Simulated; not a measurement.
# S4Sb4I4, PBE: a self-consistent calculation at fixed positions

Program: an electronic-structure code (development build), plane waves with its own PAW datasets. The cell is a slab in vacuum. It was generated, and needn't be a real material.

## Input

Lengths are in Å, energies in eV and positions fractional. Keys for the starting density, mixing and convergence are left out.

```yaml
crystal:
  lattice:
    - [4.212581, 0.0, 0.0]
    - [0.21704, 8.636284, 0.0]
    - [0.0, 0.0, 17.548601]
  atoms:
    - { symbol: S, position: [0.185048, 0.825011, 0.277261] }
    - { symbol: S, position: [0.851298, 0.139646, 0.208771] }
    - { symbol: S, position: [0.162344, 0.326424, 0.501534] }
    - { symbol: S, position: [0.665763, 0.66734, 0.54542] }
    - { symbol: Sb, position: [0.233929, 0.098491, 0.308075] }
    - { symbol: Sb, position: [0.716138, 0.873459, 0.160248] }
    - { symbol: Sb, position: [0.264872, 0.585, 0.457065] }
    - { symbol: Sb, position: [0.717058, 0.409572, 0.025793] }
    - { symbol: I, position: [0.238798, 0.478311, 0.135346] }
    - { symbol: I, position: [0.792126, 0.446856, 0.336059] }
    - { symbol: I, position: [0.307072, 0.016213, 0.039823] }
    - { symbol: I, position: [0.679019, 0.946181, 0.4363] }
kpoints:
  mp_grid: { grid: [4, 2, 1], shift: [0.0, 0.5, 0.0] }
magnetization:
  spin_polarized: false
scf:
  occupations: { method: fermi_dirac }
  lower_state_search: "off"
hamiltonian:
  pseudopotentials: { kind: paw }
  xc: pbe
basis:
  ecutwfc: 420
```

## Result

- Free energy: -59595.7339 eV per cell, -4966.3112 eV per atom (its zero depends on the PAW datasets)
- Energy extrapolated to zero smearing: -59595.5456 eV per cell
- Valence electrons: 152
- k-points at the start of the run: 4
- Spin: not polarised

Electrons near each atom are the smooth valence density's integral over a sphere (radii in Å: S 1.32, Sb 1.40, I 1.40). The spheres may overlap, only waves up to 11 Å⁻¹ are summed, and the values aren't ionic charges.

| Atom | Electrons |
|---|---|
| S 1 | 5.18 |
| S 2 | 5.31 |
| S 3 | 5.06 |
| S 4 | 5.11 |
| Sb 5 | 12.97 |
| Sb 6 | 12.82 |
| Sb 7 | 12.99 |
| Sb 8 | 12.87 |
| I 9 | 15.00 |
| I 10 | 15.04 |
| I 11 | 15.03 |
| I 12 | 14.98 |

Long-wave Fourier components of the smooth valence density, as its integral over the cell times exp(-iG·r), in electrons:

| h k l | d, Å | Re | Im |
|---|---|---|---|
| 0 0 1 | 17.549 | -4.95 | -79.6 |
| 0 0 2 | 8.774 | 24.4 | -2.48 |
| 0 1 0 | 8.636 | -1.75 | -1.70 |
| 0 1 1 | 7.749 | 2.14 | -17.5 |
| 0 1 -1 | 7.749 | 8.95 | -7.20 |
| 0 1 2 | 6.155 | -4.96 | 5.85 |
| 0 1 -2 | 6.155 | -13.7 | 1.38 |
| 0 0 3 | 5.849 | 0.18 | -31.7 |
| 0 1 3 | 4.843 | 8.14 | -19.5 |
| 0 1 -3 | 4.843 | 0.85 | -28.1 |
| 0 0 4 | 4.387 | 6.20 | -7.87 |
| 0 2 0 | 4.318 | 51.0 | 17.0 |
| 1 0 0 | 4.211 | -6.32 | -1.46 |
| 0 2 1 | 4.193 | 19.0 | -12.2 |

This state isn't known to be the ground state.
